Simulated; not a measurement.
# MgAlF5Tb, a composed functional +U: a self-consistent calculation at fixed positions

Program: an electronic-structure code (development build), plane waves with its own PAW datasets. The cell is a crystal's, with a point defect. It was generated, and needn't be a real material.

## Input

Lengths are in Å, energies in eV and positions fractional. Keys for the starting density, mixing and convergence are left out.

```yaml
crystal:
  lattice:
    - [0.003307, 0.008285, 3.752473]
    - [3.852275, -3.240475, 1.872469]
    - [3.852011, 3.244087, -1.865686]
  atoms:
    - { symbol: Mg, position: [0.996271, 0.990284, 0.990794] }
    - { symbol: Al, position: [0.99501, 0.504113, 0.508579] }
    - { symbol: F, position: [0.99894, 0.736762, 0.732845] }
    - { symbol: F, position: [0.007305, 0.255776, 0.260582] }
    - { symbol: F, position: [0.503629, 0.499895, 0.503886] }
    - { symbol: F, position: [0.718213, 0.781657, 0.214958] }
    - { symbol: F, position: [0.28871, 0.214664, 0.782042] }
    - { symbol: Tb, position: [0.363508, 0.425716, 0.086376] }
kpoints:
  mp_grid: { grid: [6, 4, 4], shift: [0.5, 0.0, 0.5] }
magnetization:
  spin_polarized: false
scf:
  occupations: { method: fermi_dirac, width: 0.0787 }
hamiltonian:
  pseudopotentials: { kind: paw }
  xc: { exchange: { pbe: 0.3, rpw86: 0.7 }, correlation: vwn5 }
  hubbard:
    projectors: all-electron-ortho-atomic
    sites: [{ species: Tb, l: f, u_eff: 5.6 }]
basis:
  ecutwfc: 420
```

## Result

- Free energy: -16675.7049 eV per cell, -2084.4631 eV per atom (its zero depends on the PAW datasets)
- Energy extrapolated to zero smearing: -16675.6622 eV per cell
- Valence electrons: 67
- k-points at the start of the run: 48
- Spin: not polarised

Electrons near each atom are the smooth valence density's integral over a sphere (radii in Å: Mg 1.40, Al 1.40, F 0.96, Tb 1.40). The spheres may overlap, only waves up to 11 Å⁻¹ are summed, and the values aren't ionic charges.

| Atom | Electrons |
|---|---|
| Mg 1 | 9.39 |
| Al 2 | 4.18 |
| F 3 | 6.87 |
| F 4 | 6.88 |
| F 5 | 6.87 |
| F 6 | 6.78 |
| F 7 | 6.88 |
| Tb 8 | 17.61 |

Eigenvalues of the Hubbard occupation matrices (for one spin):

- Tb 8 4f: 0.00 0.01 0.39 0.99 1.00 1.00 1.00

Long-wave Fourier components of the smooth valence density, as its integral over the cell times exp(-iG·r), in electrons:

| h k l | d, Å | Re | Im |
|---|---|---|---|
| 0 0 1 | 4.967 | 15.5 | -7.26 |
| 0 1 0 | 4.963 | -11.2 | -6.29 |
| 0 1 1 | 3.852 | 1.11 | 1.40 |
| 1 1 0 | 3.376 | 3.28 | 13.0 |
| 1 0 -1 | 3.371 | -1.70 | -12.5 |
| 1 0 0 | 3.255 | 2.95 | -9.27 |
| 0 1 -1 | 3.246 | 7.67 | -10.4 |
| 1 1 -1 | 3.243 | 7.69 | 12.0 |
| 1 1 1 | 2.489 | -2.80 | 7.98 |
| 1 -1 -1 | 2.484 | -4.25 | 8.18 |
| 0 0 2 | 2.484 | -2.36 | -8.97 |
| 1 2 0 | 2.482 | -7.79 | -8.99 |
| 0 2 0 | 2.481 | -1.23 | 8.26 |
| 1 0 -2 | 2.479 | -6.05 | -9.39 |

This state isn't known to be the ground state.
